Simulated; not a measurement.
# W4Ni4O4H4, LDA: a self-consistent calculation at fixed positions

Program: an electronic-structure code (development build), plane waves with its own PAW datasets. The cell is a known structure type with other elements put in, then strained and with its atoms displaced. It was generated, and needn't be a real material.

## Input

Lengths are in Å, energies in eV and positions fractional. Keys for the starting density, mixing and convergence are left out.

```yaml
crystal:
  lattice:
    - [5.547069, 0.075371, 0.047639]
    - [0.090655, 6.638647, 0.045014]
    - [-2.024055, 0.004926, 4.727469]
  atoms:
    - { symbol: W, position: [0.388087, 0.389863, 0.759758] }
    - { symbol: W, position: [0.096993, 0.88768, 0.222833] }
    - { symbol: W, position: [0.637752, 0.601069, 0.253404] }
    - { symbol: W, position: [0.869471, 0.120346, 0.726784] }
    - { symbol: Ni, position: [0.246076, 0.107594, 0.987523] }
    - { symbol: Ni, position: [0.217667, 0.624421, 0.979004] }
    - { symbol: Ni, position: [0.73932, 0.885642, 0.008799] }
    - { symbol: Ni, position: [0.753048, 0.378958, 0.970996] }
    - { symbol: O, position: [0.150395, 0.364232, 0.160669] }
    - { symbol: O, position: [0.331279, 0.86407, 0.826911] }
    - { symbol: O, position: [0.834757, 0.62592, 0.818331] }
    - { symbol: O, position: [0.693672, 0.119243, 0.194765] }
    - { symbol: H, position: [0.19792, 0.367464, 0.3726] }
    - { symbol: H, position: [0.290681, 0.870605, 0.612195] }
    - { symbol: H, position: [0.819644, 0.647184, 0.618198] }
    - { symbol: H, position: [0.713816, 0.12243, 0.367716] }
kpoints:
  mp_grid: { grid: [4, 3, 4], shift: [0.5, 0.5, 0.0] }
magnetization:
  spin_polarized: false
scf:
  occupations: { method: cold, width: 0.0572 }
  lower_state_search: "off"
hamiltonian:
  pseudopotentials: { kind: paw }
  xc: lda
basis:
  ecutwfc: 420
```

## Result

- Free energy: -65867.4451 eV per cell, -4116.7153 eV per atom (its zero depends on the PAW datasets)
- Energy extrapolated to zero smearing: -65867.4460 eV per cell
- Valence electrons: 156
- k-points at the start of the run: 24
- Spin: not polarised

Electrons near each atom are the smooth valence density's integral over a sphere (radii in Å: W 1.40, Ni 1.38, O 0.95, H 0.66). The spheres may overlap, only waves up to 11 Å⁻¹ are summed, and the values aren't ionic charges.

| Atom | Electrons |
|---|---|
| W 1 | 13.15 |
| W 2 | 13.32 |
| W 3 | 12.58 |
| W 4 | 12.93 |
| Ni 5 | 18.90 |
| Ni 6 | 18.66 |
| Ni 7 | 19.40 |
| Ni 8 | 19.40 |
| O 9 | 5.74 |
| O 10 | 5.75 |
| O 11 | 5.78 |
| O 12 | 5.91 |
| H 13 | 1.00 |
| H 14 | 0.96 |
| H 15 | 1.04 |
| H 16 | 1.50 |

Long-wave Fourier components of the smooth valence density, as its integral over the cell times exp(-iG·r), in electrons:

| h k l | d, Å | Re | Im |
|---|---|---|---|
| 0 1 0 | 6.636 | 0.87 | 0.06 |
| 1 0 0 | 5.116 | 5.47 | 3.90 |
| 0 0 1 | 4.744 | 70.9 | 5.30 |
| 1 0 -1 | 4.435 | 0.14 | -0.55 |
| 1 1 0 | 4.113 | 13.6 | 0.94 |
| 1 -1 0 | 3.994 | 9.47 | -2.40 |
| 0 1 1 | 3.884 | 12.5 | -1.71 |
| 0 1 -1 | 3.835 | -10.0 | 6.09 |
| 1 1 -1 | 3.711 | 1.01 | -3.07 |
| 1 -1 -1 | 3.664 | -0.71 | 1.66 |
| 0 2 0 | 3.318 | 10.2 | 0.28 |
| 1 0 1 | 2.956 | 5.86 | -4.18 |
| 1 2 0 | 2.823 | -18.9 | -3.03 |
| 1 -2 0 | 2.746 | 16.3 | 4.78 |

This state isn't known to be the ground state.
